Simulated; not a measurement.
# K2LiAlBe6, PBEsol: a self-consistent calculation at fixed positions

Program: an electronic-structure code (development build), plane waves with its own PAW datasets. The cell is a known structure type with other elements put in, then strained and with its atoms displaced. It was generated, and needn't be a real material.

## Input

Lengths are in Å, energies in eV and positions fractional. Keys for the starting density, mixing and convergence are left out.

```yaml
crystal:
  lattice:
    - [-0.001429, 3.731688, 3.951765]
    - [3.894482, 0.062166, 3.888169]
    - [3.980056, 3.753667, -0.023408]
  atoms:
    - { symbol: K, position: [0.234047, 0.245806, 0.250369] }
    - { symbol: K, position: [0.752575, 0.751394, 0.767262] }
    - { symbol: Li, position: [0.487814, 0.467886, 0.511377] }
    - { symbol: Al, position: [0.000947, 0.990846, 0.006645] }
    - { symbol: Be, position: [0.783319, 0.209166, 0.246807] }
    - { symbol: Be, position: [0.215033, 0.780983, 0.236197] }
    - { symbol: Be, position: [0.250868, 0.753151, 0.775984] }
    - { symbol: Be, position: [0.802715, 0.20131, 0.748819] }
    - { symbol: Be, position: [0.244056, 0.237167, 0.773459] }
    - { symbol: Be, position: [0.766374, 0.771368, 0.236317] }
kpoints:
  mp_grid: { grid: [4, 4, 4], shift: [0.0, 0.0, 0.5] }
magnetization:
  spin_polarized: false
scf:
  occupations: { method: gaussian, width: 0.0152 }
  lower_state_search: "off"
hamiltonian:
  pseudopotentials: { kind: paw }
  xc: pbesol
basis:
  ecutwfc: 420
```

## Result

- Free energy: -4280.0273 eV per cell, -428.0027 eV per atom (its zero depends on the PAW datasets)
- Energy extrapolated to zero smearing: -4280.0271 eV per cell
- Valence electrons: 36
- k-points at the start of the run: 32
- Spin: not polarised

Electrons near each atom are the smooth valence density's integral over a sphere (radii in Å: K 1.40, Li 1.40, Al 1.40, Be 1.31). The spheres may overlap, only waves up to 11 Å⁻¹ are summed, and the values aren't ionic charges.

| Atom | Electrons |
|---|---|
| K 1 | 8.25 |
| K 2 | 8.25 |
| Li 3 | 3.88 |
| Al 4 | 4.19 |
| Be 5 | 2.13 |
| Be 6 | 2.29 |
| Be 7 | 2.04 |
| Be 8 | 2.20 |
| Be 9 | 2.05 |
| Be 10 | 2.06 |

Long-wave Fourier components of the smooth valence density, as its integral over the cell times exp(-iG·r), in electrons:

| h k l | d, Å | Re | Im |
|---|---|---|---|
| 0 0 1 | 4.501 | 0.45 | 0.04 |
| 1 1 1 | 4.470 | -1.92 | -0.52 |
| 1 0 0 | 4.466 | 0.99 | -0.23 |
| 0 1 0 | 4.372 | 0.56 | -0.34 |
| 0 1 1 | 3.937 | -6.75 | 0.90 |
| 1 1 0 | 3.931 | -6.73 | 0.27 |
| 1 0 1 | 3.711 | -6.69 | -0.33 |
| 1 0 -1 | 2.813 | 10.9 | 1.15 |
| 1 2 1 | 2.751 | 10.6 | 0.98 |
| 1 1 2 | 2.731 | 10.5 | -0.42 |
| 2 1 1 | 2.713 | 10.5 | 0.78 |
| 0 1 -1 | 2.684 | 10.5 | 1.32 |
| 1 -1 0 | 2.671 | 10.7 | 0.23 |
| 0 1 2 | 2.387 | -2.64 | -0.01 |

This state isn't known to be the ground state.
